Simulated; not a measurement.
# Co2Cr2Ho2, r2SCAN: a self-consistent calculation at fixed positions

Program: an electronic-structure code (development build), plane waves with its own PAW datasets. The cell is a known structure type with other elements put in, at an estimated volume. It was generated, and needn't be a real material.

## Input

Lengths are in Å, energies in eV and positions fractional. Keys for the starting density, mixing and convergence are left out.

```yaml
crystal:
  lattice:
    - [4.1438619, 0.0, 0.0]
    - [0.0, 4.1438619, 0.0]
    - [0.0, 0.0, 6.93012627]
  atoms:
    - { symbol: Co, position: [0.25, 0.25, 0.7285], spin: 3.0 }
    - { symbol: Co, position: [0.75, 0.75, 0.2715], spin: -3.0 }
    - { symbol: Cr, position: [0.75, 0.25, 0.5], spin: 3.0 }
    - { symbol: Cr, position: [0.25, 0.75, 0.5], spin: -3.0 }
    - { symbol: Ho, position: [0.25, 0.25, 0.1678], spin: 4.0 }
    - { symbol: Ho, position: [0.75, 0.75, 0.8322], spin: -4.0 }
kpoints:
  mp_grid: { grid: [4, 4, 3], shift: [0.5, 0.5, 0.0] }
magnetization:
  spin_polarized: true
scf:
  occupations: { method: fermi_dirac }
hamiltonian:
  pseudopotentials: { kind: paw }
  xc: r2scan
basis:
  ecutwfc: 500
```

## Result

- Free energy: -39691.1035 eV per cell, -6615.1839 eV per atom (its zero depends on the PAW datasets)
- Energy extrapolated to zero smearing: -39690.9802 eV per cell
- Valence electrons: 104
- k-points at the start of the run: 24 (the crystal's symmetry wasn't imposed)
- Spin: collinear
- Total spin moment of the cell: about 0.0 μB

Electrons near each atom are the smooth valence density's integral over a sphere (radii in Å: Co 1.39, Cr 1.40, Ho 1.40). The spheres may overlap, only waves up to 11 Å⁻¹ are summed, and the values aren't ionic charges. The spin moments are the program's own, from other spheres that don't overlap.

| Atom | Electrons | Spin moment, μB |
|---|---|---|
| Co 1 | 16.54 | 1.49 |
| Co 2 | 16.54 | -1.49 |
| Cr 3 | 13.27 | 3.34 |
| Cr 4 | 13.27 | -3.34 |
| Ho 5 | 18.78 | 3.99 |
| Ho 6 | 18.78 | -3.99 |

Long-wave Fourier components of the smooth valence density, as its integral over the cell times exp(-iG·r), in electrons:

| h k l | d, Å | Re | Im |
|---|---|---|---|
| 0 0 1 | 6.930 | -11.3 | 0.00 |
| 0 1 1 | 3.557 | 1.17 | 0.00 |
| 0 1 -1 | 3.557 | -1.17 | 0.00 |
| 1 0 1 | 3.557 | 1.02 | 0.00 |
| 1 0 -1 | 3.557 | -1.02 | 0.00 |
| 0 0 2 | 3.465 | -20.6 | 0.00 |
| 1 1 0 | 2.930 | -32.8 | 0.00 |
| 1 -1 0 | 2.930 | 32.8 | 0.00 |
| 1 1 1 | 2.699 | -26.4 | 0.00 |
| 1 1 -1 | 2.699 | -26.4 | 0.00 |
| 1 -1 1 | 2.699 | 26.4 | 0.00 |
| 1 -1 -1 | 2.699 | 26.4 | 0.00 |
| 0 1 2 | 2.658 | -27.3 | 0.00 |
| 0 1 -2 | 2.658 | 27.3 | 0.00 |

A later search on this cell and these settings reached a state 5.6 meV per atom lower, so the state above isn't the ground state. An open f shell has many self-consistent states, and a run often ends in a higher one.
